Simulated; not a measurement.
# Ni3Al3Tb3, PBE: a self-consistent calculation at fixed positions

Program: an electronic-structure code (development build), plane waves with its own PAW datasets. The cell matches entry 1522419 of the Crystallography Open Database, at 1.030 times its volume per atom.

## Input

Lengths are in Å, energies in eV and positions fractional. Keys for the starting density, mixing and convergence are left out.

```yaml
crystal:
  lattice:
    - [6.968705, 0.0, 0.0]
    - [-3.484353, 6.03508, 0.0]
    - [0.0, 0.0, 4.014929]
  atoms:
    - { symbol: Ni, position: [0.0, 0.0, 0.5] }
    - { symbol: Al, position: [0.2458, 0.0, 0.0] }
    - { symbol: Al, position: [0.7542, 0.7542, 0.0] }
    - { symbol: Al, position: [0.0, 0.2458, 0.0] }
    - { symbol: Ni, position: [0.3333, 0.6667, 0.0] }
    - { symbol: Ni, position: [0.6667, 0.3333, 0.0] }
    - { symbol: Tb, position: [0.5489, 0.0, 0.5] }
    - { symbol: Tb, position: [0.4511, 0.4511, 0.5] }
    - { symbol: Tb, position: [0.0, 0.5489, 0.5] }
kpoints:
  mp_grid: { grid: [3, 3, 5], shift: [0.0, 0.0, 0.0] }
magnetization:
  spin_polarized: false
scf:
  occupations: { method: fermi_dirac }
  lower_state_search: "off"
hamiltonian:
  pseudopotentials: { kind: paw }
  xc: pbe
basis:
  ecutwfc: 420
```

## Result

- Free energy: -48952.2069 eV per cell, -5439.1341 eV per atom (its zero depends on the PAW datasets)
- Energy extrapolated to zero smearing: -48951.0090 eV per cell
- Valence electrons: 120
- k-points at the start of the run: 12
- Spin: not polarised

Electrons near each atom are the smooth valence density's integral over a sphere (radii in Å: Ni 1.38, Al 1.40, Tb 1.40). The spheres may overlap, only waves up to 11 Å⁻¹ are summed, and the values aren't ionic charges.

| Atom | Electrons |
|---|---|
| Ni 1 | 17.58 |
| Al 2 | 2.14 |
| Al 3 | 2.14 |
| Al 4 | 2.14 |
| Ni 5 | 17.64 |
| Ni 6 | 17.64 |
| Tb 7 | 16.94 |
| Tb 8 | 16.94 |
| Tb 9 | 16.94 |

Long-wave Fourier components of the smooth valence density, as its integral over the cell times exp(-iG·r), in electrons:

| h k l | d, Å | Re | Im |
|---|---|---|---|
| 0 1 0 | 6.035 | -12.7 | 0.00 |
| 1 0 0 | 6.035 | -12.7 | 0.00 |
| 1 -1 0 | 6.035 | -12.7 | 0.00 |
| 0 0 1 | 4.015 | -23.1 | 0.00 |
| 1 1 0 | 3.484 | 28.7 | 13.5 |
| 1 -2 0 | 3.484 | 28.7 | 13.5 |
| 2 -1 0 | 3.484 | 28.7 | -13.5 |
| 0 1 1 | 3.343 | -16.5 | 0.00 |
| 0 1 -1 | 3.343 | -16.5 | 0.00 |
| 1 0 1 | 3.343 | -16.5 | 0.00 |
| 1 0 -1 | 3.343 | -16.5 | 0.00 |
| 1 -1 1 | 3.343 | -16.5 | 0.00 |
| 1 -1 -1 | 3.343 | -16.5 | 0.00 |
| 0 2 0 | 3.018 | 30.3 | 0.00 |

This state isn't known to be the ground state.
